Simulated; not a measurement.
# CdK4P2, HSE06: a self-consistent calculation at fixed positions

Program: an electronic-structure code (development build), plane waves with its own PAW datasets. The cell is a known structure type with other elements put in, at an estimated volume. It was generated, and needn't be a real material.

## Input

Lengths are in Å, energies in eV and positions fractional. Keys for the starting density, mixing and convergence are left out.

```yaml
crystal:
  lattice:
    - [3.178581, 5.505463, 0.0]
    - [-3.178581, 5.505463, 0.0]
    - [-3.178581, 1.83515, 10.065229]
  atoms:
    - { symbol: Cd, position: [0.0, 0.0, 0.0] }
    - { symbol: K, position: [0.3921, 0.2158, 0.1763] }
    - { symbol: K, position: [0.6079, 0.7842, 0.8237] }
    - { symbol: P, position: [0.0884, 0.8232, 0.2652] }
    - { symbol: P, position: [0.9116, 0.1768, 0.7348] }
    - { symbol: K, position: [0.208, 0.584, 0.624] }
    - { symbol: K, position: [0.792, 0.416, 0.376] }
kpoints:
  mp_grid: { grid: [2, 3, 1], shift: [0, 0, 0] }
magnetization:
  spin_polarized: false
scf:
  occupations: { method: fermi_dirac }
hamiltonian:
  pseudopotentials: { kind: paw }
  xc: hse06
basis:
  ecutwfc: 420
```

## Result

The hybrid ran on the mesh above. Its free energy and density were then corrected to a 4×4×2 mesh, by adding the change that a PBE run showed between the two meshes.

- Free energy: -15926.3720 eV per cell, -2275.1960 eV per atom (its zero depends on the PAW datasets)
- Valence electrons: 66
- k-points at the start of the run: 4
- Spin: not polarised

Electrons near each atom are the smooth valence density's integral over a sphere (radii in Å: Cd 1.40, K 1.40, P 1.39). The spheres may overlap, only waves up to 11 Å⁻¹ are summed, and the values aren't ionic charges.

| Atom | Electrons |
|---|---|
| Cd 1 | 18.64 |
| K 2 | 7.79 |
| K 3 | 7.79 |
| P 4 | 4.12 |
| P 5 | 4.12 |
| K 6 | 7.79 |
| K 7 | 7.79 |

Long-wave Fourier components of the smooth valence density, as its integral over the cell times exp(-iG·r), in electrons:

| h k l | d, Å | Re | Im |
|---|---|---|---|
| 0 0 1 | 10.065 | 13.8 | 0.00 |
| 0 1 1 | 5.416 | 16.9 | 0.00 |
| 1 0 0 | 5.416 | 16.9 | 0.00 |
| 1 1 0 | 5.416 | 16.9 | 0.00 |
| 0 1 0 | 5.172 | 11.5 | 0.00 |
| 1 0 -1 | 5.172 | 11.5 | 0.00 |
| 1 1 1 | 5.172 | 11.5 | 0.00 |
| 0 0 2 | 5.033 | 1.02 | 0.00 |
| 0 1 2 | 4.448 | 6.81 | 0.00 |
| 1 0 1 | 4.448 | 6.82 | 0.00 |
| 1 1 -1 | 4.448 | 6.82 | 0.00 |
| 0 1 -1 | 4.069 | 34.5 | 0.00 |
| 1 0 -2 | 4.069 | 34.4 | 0.00 |
| 1 1 2 | 4.069 | 34.4 | 0.00 |

This state isn't known to be the ground state.
